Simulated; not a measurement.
# Pb4Mg4Ba2, PBE with spin-orbit coupling: a self-consistent calculation at fixed positions

Program: an electronic-structure code (development build), plane waves with its own PAW datasets. The cell is strained, with displaced atoms. It was generated, and needn't be a real material.

## Input

Lengths are in Å, energies in eV and positions fractional. Keys for the starting density, mixing and convergence are left out.

```yaml
crystal:
  lattice:
    - [5.002673, 0.152801, -0.082691]
    - [0.152801, 5.148714, 0.11872]
    - [-0.200276, 0.287539, 12.708064]
  atoms:
    - { symbol: Pb, position: [0.992405, 0.519375, 0.868579] }
    - { symbol: Pb, position: [0.458515, 0.045212, 0.136874] }
    - { symbol: Mg, position: [0.926593, 0.986241, 0.004763] }
    - { symbol: Mg, position: [0.493768, 0.466528, 0.000865] }
    - { symbol: Mg, position: [0.031888, 0.477986, 0.623834] }
    - { symbol: Mg, position: [0.447781, 0.000879, 0.382976] }
    - { symbol: Ba, position: [0.998961, 0.48117, 0.243338] }
    - { symbol: Ba, position: [0.481778, 0.025408, 0.738425] }
    - { symbol: Pb, position: [0.037915, 0.958872, 0.51801] }
    - { symbol: Pb, position: [0.523667, 0.491005, 0.492263] }
kpoints:
  mp_grid: { grid: [4, 4, 2], shift: [0.0, 0.0, 0.5] }
magnetization:
  noncollinear: true
  spin_orbit: true
scf:
  occupations: { method: fermi_dirac, width: 0.1407 }
hamiltonian:
  pseudopotentials: { kind: paw_fr }
  xc: pbe
basis:
  ecutwfc: 420
```

## Result

- Free energy: -67387.5005 eV per cell, -6738.7500 eV per atom (its zero depends on the PAW datasets)
- Energy extrapolated to zero smearing: -67387.3997 eV per cell
- Valence electrons: 116
- k-points at the start of the run: 16
- Spin: spinor wavefunctions, with every site's spin moment under 0.01 μB

Electrons near each atom are the smooth valence density's integral over a sphere (radii in Å: Pb 1.40, Mg 1.40, Ba 1.40). The spheres may overlap, only waves up to 11 Å⁻¹ are summed, and the values aren't ionic charges.

| Atom | Electrons |
|---|---|
| Pb 1 | 12.14 |
| Pb 2 | 12.19 |
| Mg 3 | 8.80 |
| Mg 4 | 8.85 |
| Mg 5 | 8.92 |
| Mg 6 | 8.91 |
| Ba 7 | 7.33 |
| Ba 8 | 7.34 |
| Pb 9 | 12.17 |
| Pb 10 | 12.13 |

Long-wave Fourier components of the smooth valence density, as its integral over the cell times exp(-iG·r), in electrons:

| h k l | d, Å | Re | Im |
|---|---|---|---|
| 0 0 1 | 12.692 | -3.87 | 0.50 |
| 0 0 2 | 6.346 | 25.0 | -3.84 |
| 0 1 0 | 5.137 | -0.50 | -3.68 |
| 1 0 0 | 4.994 | -0.39 | -4.95 |
| 0 1 1 | 4.842 | -3.55 | -16.9 |
| 1 0 -1 | 4.702 | 2.50 | -10.1 |
| 0 1 -1 | 4.686 | 1.57 | 10.3 |
| 1 0 1 | 4.594 | -1.33 | 22.2 |
| 0 0 3 | 4.231 | -8.72 | 1.28 |
| 0 1 2 | 4.088 | -4.76 | -4.36 |
| 1 0 -2 | 3.992 | 1.22 | 2.38 |
| 0 1 -2 | 3.904 | 4.18 | 9.03 |
| 1 0 2 | 3.861 | -3.69 | 3.37 |
| 1 1 0 | 3.696 | -10.3 | 3.81 |

This state isn't known to be the ground state.
